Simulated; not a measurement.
# Te6Rb2Hf2Ag2, BLYP: a self-consistent calculation at fixed positions

Program: an electronic-structure code (development build), plane waves with its own PAW datasets. The cell is a known structure type with other elements put in, at an estimated volume, with no exact symmetry. It was generated, and needn't be a real material.

## Input

Lengths are in Å, energies in eV and positions fractional. Keys for the starting density, mixing and convergence are left out.

```yaml
crystal:
  lattice:
    - [8.84792627, -0.02589732, 0.03601733]
    - [-0.01213716, 4.11965855, 0.01882571]
    - [-3.87395056, 0.05661825, 9.8320395]
  atoms:
    - { symbol: Te, position: [0.093121, 0.762763, 0.858975] }
    - { symbol: Te, position: [0.900914, 0.267574, 0.135302] }
    - { symbol: Rb, position: [0.746456, 0.249389, 0.712664] }
    - { symbol: Rb, position: [0.248576, 0.743382, 0.294859] }
    - { symbol: Te, position: [0.455577, 0.259359, 0.131511] }
    - { symbol: Te, position: [0.538635, 0.739966, 0.874866] }
    - { symbol: Hf, position: [0.706074, 0.7916, 0.164066] }
    - { symbol: Hf, position: [0.303308, 0.239682, 0.833426] }
    - { symbol: Te, position: [0.72296, 0.718461, 0.424979] }
    - { symbol: Te, position: [0.266091, 0.243515, 0.555403] }
    - { symbol: Ag, position: [0.066951, 0.757303, 0.61032] }
    - { symbol: Ag, position: [0.917783, 0.257765, 0.386085] }
kpoints:
  mp_grid: { grid: [3, 5, 2], shift: [0.0, 0.0, 0.5] }
magnetization:
  spin_polarized: false
scf:
  occupations: { method: fermi_dirac }
  lower_state_search: "off"
hamiltonian:
  pseudopotentials: { kind: paw }
  xc: blyp
basis:
  ecutwfc: 420
```

## Result

- Free energy: -95251.9495 eV per cell, -7937.6625 eV per atom (its zero depends on the PAW datasets)
- Energy extrapolated to zero smearing: -95251.9359 eV per cell
- Valence electrons: 204
- k-points at the start of the run: 15
- Spin: not polarised

Electrons near each atom are the smooth valence density's integral over a sphere (radii in Å: Te 1.40, Rb 1.40, Hf 1.40, Ag 1.40). The spheres may overlap, only waves up to 11 Å⁻¹ are summed, and the values aren't ionic charges.

| Atom | Electrons |
|---|---|
| Te 1 | 14.34 |
| Te 2 | 14.37 |
| Rb 3 | 7.48 |
| Rb 4 | 7.49 |
| Te 5 | 14.29 |
| Te 6 | 14.35 |
| Hf 7 | 24.01 |
| Hf 8 | 23.93 |
| Te 9 | 14.28 |
| Te 10 | 14.25 |
| Ag 11 | 18.16 |
| Ag 12 | 18.20 |

Long-wave Fourier components of the smooth valence density, as its integral over the cell times exp(-iG·r), in electrons:

| h k l | d, Å | Re | Im |
|---|---|---|---|
| 0 0 1 | 9.847 | 6.05 | -1.80 |
| 1 0 0 | 8.245 | 8.88 | 1.73 |
| 1 0 -1 | 7.885 | -85.7 | 0.75 |
| 1 0 1 | 5.427 | 20.8 | 1.06 |
| 1 0 -2 | 5.124 | -11.4 | 0.72 |
| 0 0 2 | 4.924 | -15.0 | 2.34 |
| 2 0 -1 | 4.416 | -5.46 | -2.39 |
| 2 0 0 | 4.123 | -20.9 | 2.84 |
| 0 1 0 | 4.120 | 2.76 | -0.83 |
| 2 0 -2 | 3.942 | 17.2 | 0.09 |
| 0 1 1 | 3.813 | 4.06 | 0.90 |
| 0 1 -1 | 3.788 | 3.35 | -0.35 |
| 1 -1 0 | 3.688 | 27.7 | -1.97 |
| 1 1 0 | 3.682 | -28.5 | 1.00 |

This state isn't known to be the ground state.
